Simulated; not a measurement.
# Hg4Cu2Hf, r2SCAN: a self-consistent calculation at fixed positions

Program: an electronic-structure code (development build), plane waves with its own PAW datasets. The cell is a crystal's, with a point defect. It was generated, and needn't be a real material.

## Input

Lengths are in Å, energies in eV and positions fractional. Keys for the starting density, mixing and convergence are left out.

```yaml
crystal:
  lattice:
    - [-3.679669, 0.081265, 3.559348]
    - [3.556942, 0.01381, 3.43662]
    - [-0.067455, 7.051878, 0.095075]
  atoms:
    - { symbol: Hg, position: [0.986879, 0.01915, 0.018033] }
    - { symbol: Hg, position: [0.529635, 0.506586, 0.494777] }
    - { symbol: Hg, position: [0.992494, 0.52183, 0.750066] }
    - { symbol: Hg, position: [0.48308, 0.024345, 0.247105] }
    - { symbol: Cu, position: [0.039559, 0.032713, 0.498108] }
    - { symbol: Cu, position: [0.520185, 0.518823, 0.965095] }
    - { symbol: Hf, position: [0.487736, 0.979285, 0.757793] }
kpoints:
  mp_grid: { grid: [4, 4, 3], shift: [0.5, 0.0, 0.0] }
magnetization:
  spin_polarized: false
scf:
  occupations: { method: fermi_dirac, width: 0.097 }
  lower_state_search: "off"
hamiltonian:
  pseudopotentials: { kind: paw }
  xc: r2scan
basis:
  ecutwfc: 500
```

## Result

- Free energy: -84304.0134 eV per cell, -12043.4305 eV per atom (its zero depends on the PAW datasets)
- Energy extrapolated to zero smearing: -84303.9586 eV per cell
- Valence electrons: 144
- k-points at the start of the run: 24
- Spin: not polarised

Electrons near each atom are the smooth valence density's integral over a sphere (radii in Å: Hg 1.40, Cu 1.40, Hf 1.40). The spheres may overlap, only waves up to 11 Å⁻¹ are summed, and the values aren't ionic charges.

| Atom | Electrons |
|---|---|
| Hg 1 | 18.54 |
| Hg 2 | 18.55 |
| Hg 3 | 18.53 |
| Hg 4 | 18.53 |
| Cu 5 | 18.10 |
| Cu 6 | 18.21 |
| Hf 7 | 23.63 |

Long-wave Fourier components of the smooth valence density, as its integral over the cell times exp(-iG·r), in electrons:

| h k l | d, Å | Re | Im |
|---|---|---|---|
| 0 0 1 | 7.049 | 0.97 | 24.8 |
| 1 0 0 | 5.114 | -22.1 | -0.29 |
| 0 1 0 | 4.943 | 21.2 | -0.14 |
| 1 0 1 | 4.205 | -3.52 | 9.81 |
| 1 0 -1 | 4.077 | -1.62 | -0.95 |
| 0 1 1 | 4.059 | -7.85 | -12.2 |
| 0 1 -1 | 4.035 | 7.52 | 17.8 |
| 1 -1 0 | 3.616 | 12.4 | -5.24 |
| 0 0 2 | 3.525 | 10.4 | 6.11 |
| 1 1 0 | 3.495 | 10.2 | -16.3 |
| 1 -1 1 | 3.242 | -3.40 | -11.8 |
| 1 -1 -1 | 3.194 | -0.01 | 21.9 |
| 1 1 1 | 3.165 | 3.58 | -10.9 |
| 1 1 -1 | 3.099 | -3.82 | 21.2 |

This state isn't known to be the ground state.
